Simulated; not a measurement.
# Nb2N2, r2SCAN +U: a self-consistent calculation at fixed positions

Program: an electronic-structure code (development build), plane waves with its own PAW datasets. The cell is a known structure type with other elements put in, at an estimated volume. It was generated, and needn't be a real material.

## Input

Lengths are in Å, energies in eV and positions fractional. Keys for the starting density, mixing and convergence are left out.

```yaml
crystal:
  lattice:
    - [2.26221185, 2.26221185, 0.0]
    - [-2.26221185, 2.26221185, 0.0]
    - [0.0, 0.0, 4.5244237]
  atoms:
    - { symbol: Nb, position: [0.0, 0.0, 0.0], spin: 2.0 }
    - { symbol: Nb, position: [0.5, 0.5, 0.5], spin: -2.0 }
    - { symbol: "N", position: [0.0, 0.0, 0.5] }
    - { symbol: "N", position: [0.5, 0.5, 0.0] }
kpoints:
  mp_grid: { grid: [6, 6, 4], shift: [0.0, 0.0, 0.5] }
magnetization:
  spin_polarized: true
scf:
  occupations: { method: fermi_dirac, width: 0.0295 }
hamiltonian:
  pseudopotentials: { kind: paw }
  xc: r2scan
  hubbard:
    projectors: all-electron-ortho-atomic
    sites: [{ species: Nb, l: d, u_eff: 1.99 }]
basis:
  ecutwfc: 500
```

## Result

- Free energy: -9896.5334 eV per cell, -2474.1333 eV per atom (its zero depends on the PAW datasets)
- Energy extrapolated to zero smearing: -9896.5304 eV per cell
- Valence electrons: 36
- k-points at the start of the run: 72 (the crystal's symmetry wasn't imposed)
- Spin: collinear
- Total spin moment of the cell: about 0.0 μB

Electrons near each atom are the smooth valence density's integral over a sphere (radii in Å: Nb 1.40, N 1.02). The spheres may overlap, only waves up to 11 Å⁻¹ are summed, and the values aren't ionic charges. The spin moments are the program's own, from other spheres that don't overlap.

| Atom | Electrons | Spin moment, μB |
|---|---|---|
| Nb 1 | 11.46 | 0.56 |
| Nb 2 | 11.46 | -0.56 |
| N 3 | 5.02 | -0.01 |
| N 4 | 5.02 | 0.01 |

Long-wave Fourier components of the smooth valence density, as its integral over the cell times exp(-iG·r), in electrons:

| h k l | d, Å | Re | Im |
|---|---|---|---|
| 0 1 1 | 2.612 | 5.35 | 0.00 |
| 0 1 -1 | 2.612 | 5.35 | 0.00 |
| 1 0 1 | 2.612 | 5.35 | 0.00 |
| 1 0 -1 | 2.612 | 5.35 | 0.00 |
| 0 0 2 | 2.262 | 14.2 | 0.00 |
| 1 1 0 | 2.262 | 14.4 | 0.00 |
| 1 -1 0 | 2.262 | 14.4 | 0.00 |
| 0 2 0 | 1.600 | 6.86 | 0.00 |
| 1 1 2 | 1.600 | 6.86 | 0.00 |
| 1 1 -2 | 1.600 | 6.86 | 0.00 |
| 1 -1 2 | 1.600 | 6.86 | 0.00 |
| 1 -1 -2 | 1.600 | 6.86 | 0.00 |
| 2 0 0 | 1.600 | 6.86 | 0.00 |
| 0 1 3 | 1.364 | 0.98 | 0.00 |

This state isn't known to be the ground state.
